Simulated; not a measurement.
# C8Sc6Ir2, LDA: a self-consistent calculation at fixed positions

Program: an electronic-structure code (development build), plane waves with its own PAW datasets. The cell is a slab in vacuum. It was generated, and needn't be a real material.

## Input

Lengths are in Å, energies in eV and positions fractional. Keys for the starting density, mixing and convergence are left out.

```yaml
crystal:
  lattice:
    - [5.48819, 0.0, 0.0]
    - [1.477714, -5.284875, 0.0]
    - [0.0, 0.0, 21.58670396]
  atoms:
    - { symbol: C, position: [0.493074, 0.916174, 0.39662302] }
    - { symbol: C, position: [0.651235, 0.074551, 0.39715538] }
    - { symbol: C, position: [0.139728, 0.080864, 0.52897787] }
    - { symbol: C, position: [0.977363, 0.937522, 0.52961338] }
    - { symbol: C, position: [0.492099, 0.398166, 0.53416176] }
    - { symbol: C, position: [0.651594, 0.578692, 0.52799632] }
    - { symbol: C, position: [0.140922, 0.572287, 0.3955523] }
    - { symbol: C, position: [0.964671, 0.42151, 0.3937609] }
    - { symbol: Sc, position: [0.559267, 0.996567, 0.49777073] }
    - { symbol: Sc, position: [0.066913, 0.005024, 0.42834456] }
    - { symbol: Sc, position: [0.575557, 0.496767, 0.43049131] }
    - { symbol: Sc, position: [0.055036, 0.496414, 0.49441418] }
    - { symbol: Sc, position: [0.316454, 0.771333, 0.60178588] }
    - { symbol: Sc, position: [0.8035, 0.235193, 0.60136531] }
    - { symbol: Ir, position: [0.840659, 0.731269, 0.60342556] }
    - { symbol: Ir, position: [0.288442, 0.269486, 0.6062391] }
kpoints:
  mp_grid: { grid: [4, 4, 1], shift: [0.5, 0.5, 0.0] }
magnetization:
  spin_polarized: false
scf:
  occupations: { method: methfessel_paxton, width: 0.2261 }
  lower_state_search: "off"
hamiltonian:
  pseudopotentials: { kind: paw }
  xc: lda
efield:
  axis: 3
  dipole_correction: true
  amplitude: -0.099
basis:
  ecutwfc: 420
```

## Result

- Free energy: -37801.8830 eV per cell, -2362.6177 eV per atom (its zero depends on the PAW datasets)
- Energy extrapolated to zero smearing: -37801.8745 eV per cell
- Valence electrons: 132
- k-points at the start of the run: 8
- Spin: not polarised

Electrons near each atom are the smooth valence density's integral over a sphere (radii in Å: C 1.06, Sc 1.40, Ir 1.40). The spheres may overlap, only waves up to 11 Å⁻¹ are summed, and the values aren't ionic charges.

| Atom | Electrons |
|---|---|
| C 1 | 3.98 |
| C 2 | 3.98 |
| C 3 | 4.34 |
| C 4 | 4.33 |
| C 5 | 4.07 |
| C 6 | 4.09 |
| C 7 | 3.86 |
| C 8 | 3.93 |
| Sc 9 | 10.10 |
| Sc 10 | 9.85 |
| Sc 11 | 9.91 |
| Sc 12 | 10.06 |
| Sc 13 | 9.83 |
| Sc 14 | 9.94 |
| Ir 15 | 16.04 |
| Ir 16 | 16.03 |

Long-wave Fourier components of the smooth valence density, as its integral over the cell times exp(-iG·r), in electrons:

| h k l | d, Å | Re | Im |
|---|---|---|---|
| 0 0 1 | 21.587 | -113 | 17.0 |
| 0 0 2 | 10.793 | 66.2 | -25.1 |
| 0 0 3 | 7.196 | -12.1 | 20.7 |
| 0 0 4 | 5.397 | -27.2 | -7.22 |
| 1 0 0 | 5.285 | 4.16 | 0.36 |
| 0 1 0 | 5.285 | -1.11 | -1.25 |
| 1 0 1 | 5.134 | -1.68 | 0.94 |
| 1 0 -1 | 5.134 | -4.88 | -2.29 |
| 0 1 1 | 5.133 | 0.96 | 0.35 |
| 0 1 -1 | 5.133 | 0.49 | 1.69 |
| 1 0 2 | 4.747 | -1.18 | -1.12 |
| 1 0 -2 | 4.747 | 3.37 | 3.84 |
| 0 1 2 | 4.746 | -0.07 | 0.41 |
| 0 1 -2 | 4.746 | 0.40 | -1.44 |

This state isn't known to be the ground state.
